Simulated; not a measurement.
# Zn13Co, a composed functional: a self-consistent calculation at fixed positions

Program: an electronic-structure code (development build), plane waves with its own PAW datasets. The cell is a slab in vacuum. It was generated, and needn't be a real material.

## Input

Lengths are in Å, energies in eV and positions fractional. Keys for the starting density, mixing and convergence are left out.

```yaml
crystal:
  lattice:
    - [6.656951, 0.0, 0.0]
    - [2.245112, -6.356419, 0.0]
    - [0.0, 0.0, 21.24742628]
  atoms:
    - { symbol: Zn, position: [0.790267, 0.371297, 0.42216981] }
    - { symbol: Zn, position: [0.544968, 0.19222, 0.50425193] }
    - { symbol: Zn, position: [0.146574, 0.572485, 0.49338602] }
    - { symbol: Zn, position: [0.362956, 0.777386, 0.42046733] }
    - { symbol: Co, position: [0.953735, 0.961005, 0.46412962] }
    - { symbol: Zn, position: [0.941068, 0.268763, 0.53442087] }
    - { symbol: Zn, position: [0.666156, 0.997108, 0.40004845] }
    - { symbol: Zn, position: [0.983881, 0.645133, 0.40217694] }
    - { symbol: Zn, position: [0.295622, 0.913302, 0.53695985] }
    - { symbol: Zn, position: [0.209673, 0.209241, 0.42219542] }
    - { symbol: Zn, position: [0.784078, 0.761205, 0.49852139] }
    - { symbol: Zn, position: [0.548481, 0.538721, 0.57090466] }
    - { symbol: Zn, position: [0.331443, 0.298304, 0.59995155] }
    - { symbol: Zn, position: [0.980865, 0.912831, 0.58128559] }
kpoints:
  mp_grid: { grid: [3, 3, 1], shift: [0.5, 0.5, 0.0] }
magnetization:
  spin_polarized: false
scf:
  occupations: { method: fermi_dirac }
  lower_state_search: "off"
hamiltonian:
  pseudopotentials: { kind: paw }
  xc:
    exchange: { pbe: { weight: 1.0, kappa: 0.939, mu: 0.153 } }
    correlation: lda
efield:
  axis: 3
  dipole_correction: true
  amplitude: -0.126
basis:
  ecutwfc: 420
```

## Result

- Free energy: -48326.5462 eV per cell, -3451.8962 eV per atom (its zero depends on the PAW datasets)
- Energy extrapolated to zero smearing: -48326.4272 eV per cell
- Valence electrons: 173
- k-points at the start of the run: 5
- Spin: not polarised

Electrons near each atom are the smooth valence density's integral over a sphere (radii in Å: Zn 1.40, Co 1.39). The spheres may overlap, only waves up to 11 Å⁻¹ are summed, and the values aren't ionic charges.

| Atom | Electrons |
|---|---|
| Zn 1 | 11.09 |
| Zn 2 | 11.21 |
| Zn 3 | 11.45 |
| Zn 4 | 11.03 |
| Co 5 | 16.95 |
| Zn 6 | 11.23 |
| Zn 7 | 11.26 |
| Zn 8 | 11.46 |
| Zn 9 | 11.30 |
| Zn 10 | 11.07 |
| Zn 11 | 11.60 |
| Zn 12 | 11.09 |
| Zn 13 | 11.05 |
| Zn 14 | 11.24 |

Long-wave Fourier components of the smooth valence density, as its integral over the cell times exp(-iG·r), in electrons:

| h k l | d, Å | Re | Im |
|---|---|---|---|
| 0 0 1 | 21.247 | -157 | -11.5 |
| 0 0 2 | 10.624 | 114 | 18.6 |
| 0 0 3 | 7.082 | -59.4 | -19.0 |
| 0 1 0 | 6.356 | 15.0 | 3.13 |
| 1 0 0 | 6.277 | 19.5 | 0.31 |
| 0 1 1 | 6.090 | -8.12 | -7.52 |
| 0 1 -1 | 6.090 | -20.5 | 0.81 |
| 1 0 1 | 6.020 | -10.8 | -7.70 |
| 1 0 -1 | 6.020 | -26.6 | 6.21 |
| 1 1 0 | 5.469 | 5.94 | 14.4 |
| 0 1 2 | 5.455 | 2.66 | 10.9 |
| 0 1 -2 | 5.455 | 21.8 | -3.06 |
| 1 0 2 | 5.404 | 4.32 | 14.0 |
| 1 0 -2 | 5.404 | 29.0 | -10.1 |

This state isn't known to be the ground state.
